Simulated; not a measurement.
# Sn9Li3, PBE: a self-consistent calculation at fixed positions

Program: an electronic-structure code (development build), plane waves with its own PAW datasets. The cell is a known structure type with other elements put in, then strained and with its atoms displaced. It was generated, and needn't be a real material.

## Input

Lengths are in Å, energies in eV and positions fractional. Keys for the starting density, mixing and convergence are left out.

```yaml
crystal:
  lattice:
    - [0.129973, 6.388648, 0.006222]
    - [6.363213, 0.129973, 0.072756]
    - [3.160839, 3.251977, -7.465016]
  atoms:
    - { symbol: Sn, position: [0.393019, 0.704313, 0.209473] }
    - { symbol: Sn, position: [0.310696, 0.604466, 0.799845] }
    - { symbol: Sn, position: [0.402912, 0.089768, 0.214828] }
    - { symbol: Sn, position: [0.915517, 0.597063, 0.780504] }
    - { symbol: Sn, position: [0.228807, 0.435263, 0.549486] }
    - { symbol: Sn, position: [0.56176, 0.788312, 0.447354] }
    - { symbol: Sn, position: [0.227059, 0.017666, 0.554833] }
    - { symbol: Sn, position: [0.990998, 0.782135, 0.443353] }
    - { symbol: Li, position: [0.871437, 0.371959, 0.251459] }
    - { symbol: Li, position: [0.614892, 0.121555, 0.749609] }
    - { symbol: Li, position: [0.007416, 0.994178, 0.000378] }
    - { symbol: Sn, position: [0.497481, 0.494663, 0.993812] }
kpoints:
  mp_grid: { grid: [3, 3, 3], shift: [0.0, 0.5, 0.0] }
magnetization:
  spin_polarized: false
scf:
  occupations: { method: fermi_dirac }
  lower_state_search: "off"
hamiltonian:
  pseudopotentials: { kind: paw }
  xc: pbe
basis:
  ecutwfc: 420
```

## Result

- Free energy: -54819.6020 eV per cell, -4568.3002 eV per atom (its zero depends on the PAW datasets)
- Energy extrapolated to zero smearing: -54819.5042 eV per cell
- Valence electrons: 135
- k-points at the start of the run: 14
- Spin: not polarised

Electrons near each atom are the smooth valence density's integral over a sphere (radii in Å: Sn 1.40, Li 1.40). The spheres may overlap, only waves up to 11 Å⁻¹ are summed, and the values aren't ionic charges.

| Atom | Electrons |
|---|---|
| Sn 1 | 12.67 |
| Sn 2 | 12.71 |
| Sn 3 | 12.72 |
| Sn 4 | 12.64 |
| Sn 5 | 12.60 |
| Sn 6 | 12.61 |
| Sn 7 | 12.62 |
| Sn 8 | 12.60 |
| Li 9 | 2.28 |
| Li 10 | 2.29 |
| Li 11 | 2.29 |
| Sn 12 | 12.84 |

Long-wave Fourier components of the smooth valence density, as its integral over the cell times exp(-iG·r), in electrons:

| h k l | d, Å | Re | Im |
|---|---|---|---|
| 0 0 1 | 7.503 | -20.2 | 0.01 |
| 0 1 0 | 5.903 | -15.7 | 32.4 |
| 1 0 0 | 5.878 | -18.6 | -34.4 |
| 1 0 1 | 5.872 | -16.9 | 32.3 |
| 0 1 1 | 5.807 | -17.5 | -34.3 |
| 1 1 1 | 4.600 | 7.91 | 0.63 |
| 1 -1 0 | 4.416 | 2.90 | 0.32 |
| 0 1 -1 | 3.975 | -16.3 | 9.91 |
| 1 1 0 | 3.952 | -0.43 | 0.51 |
| 1 0 -1 | 3.940 | -14.6 | -7.88 |
| 1 0 2 | 3.935 | -12.7 | 4.81 |
| 1 1 2 | 3.892 | -0.29 | 3.84 |
| 0 1 2 | 3.888 | -14.0 | -8.98 |
| 1 -1 1 | 3.831 | -0.10 | 2.23 |

This state isn't known to be the ground state.
